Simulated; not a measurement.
# CsCd4As3, PBE: a self-consistent calculation at fixed positions

Program: an electronic-structure code (development build), plane waves with its own PAW datasets. The cell is a known structure type with other elements put in, at an estimated volume. It was generated, and needn't be a real material.

## Input

Lengths are in Å, energies in eV and positions fractional. Keys for the starting density, mixing and convergence are left out.

```yaml
crystal:
  lattice:
    - [2.339859, 4.052748, 0.0]
    - [-2.339859, 4.052748, 0.0]
    - [0.0, -2.701832, 11.794369]
  atoms:
    - { symbol: Cs, position: [0.5, 0.5, 0.5] }
    - { symbol: Cd, position: [0.09568, 0.09568, 0.28704] }
    - { symbol: Cd, position: [0.90432, 0.90432, 0.71296] }
    - { symbol: Cd, position: [0.29908, 0.29908, 0.89724] }
    - { symbol: Cd, position: [0.70092, 0.70092, 0.10276] }
    - { symbol: As, position: [0.22053, 0.22053, 0.66159] }
    - { symbol: As, position: [0.77947, 0.77947, 0.33841] }
    - { symbol: As, position: [0.0, 0.0, 0.0] }
kpoints:
  mp_grid: { grid: [5, 5, 2], shift: [0.0, 0.0, 0.0] }
magnetization:
  spin_polarized: false
scf:
  occupations: { method: fermi_dirac }
  lower_state_search: "off"
hamiltonian:
  pseudopotentials: { kind: paw }
  xc: pbe
basis:
  ecutwfc: 420
```

## Result

- Free energy: -53258.0286 eV per cell, -6657.2536 eV per atom (its zero depends on the PAW datasets)
- Energy extrapolated to zero smearing: -53258.0131 eV per cell
- Valence electrons: 134
- k-points at the start of the run: 18
- Spin: not polarised

Electrons near each atom are the smooth valence density's integral over a sphere (radii in Å: Cs 1.40, Cd 1.40, As 1.40). The spheres may overlap, only waves up to 11 Å⁻¹ are summed, and the values aren't ionic charges.

| Atom | Electrons |
|---|---|
| Cs 1 | 6.76 |
| Cd 2 | 18.67 |
| Cd 3 | 18.67 |
| Cd 4 | 18.60 |
| Cd 5 | 18.60 |
| As 6 | 14.02 |
| As 7 | 14.02 |
| As 8 | 13.88 |

Long-wave Fourier components of the smooth valence density, as its integral over the cell times exp(-iG·r), in electrons:

| h k l | d, Å | Re | Im |
|---|---|---|---|
| 0 0 1 | 11.794 | 12.9 | 0.00 |
| 0 0 2 | 5.897 | -13.9 | 0.00 |
| 0 1 0 | 4.026 | 27.9 | 0.00 |
| 1 1 -1 | 4.026 | 27.9 | 0.00 |
| 1 0 0 | 4.026 | 27.9 | 0.00 |
| 0 1 -1 | 3.950 | -19.8 | 0.00 |
| 1 1 0 | 3.950 | -19.8 | 0.00 |
| 1 0 -1 | 3.950 | -19.8 | 0.00 |
| 0 0 3 | 3.932 | 39.4 | 0.00 |
| 0 1 1 | 3.684 | 20.0 | 0.00 |
| 1 0 1 | 3.684 | 20.0 | 0.00 |
| 1 1 -2 | 3.684 | 20.0 | 0.00 |
| 1 1 1 | 3.517 | -33.9 | 0.00 |
| 0 1 -2 | 3.517 | -33.9 | 0.00 |

This state isn't known to be the ground state.
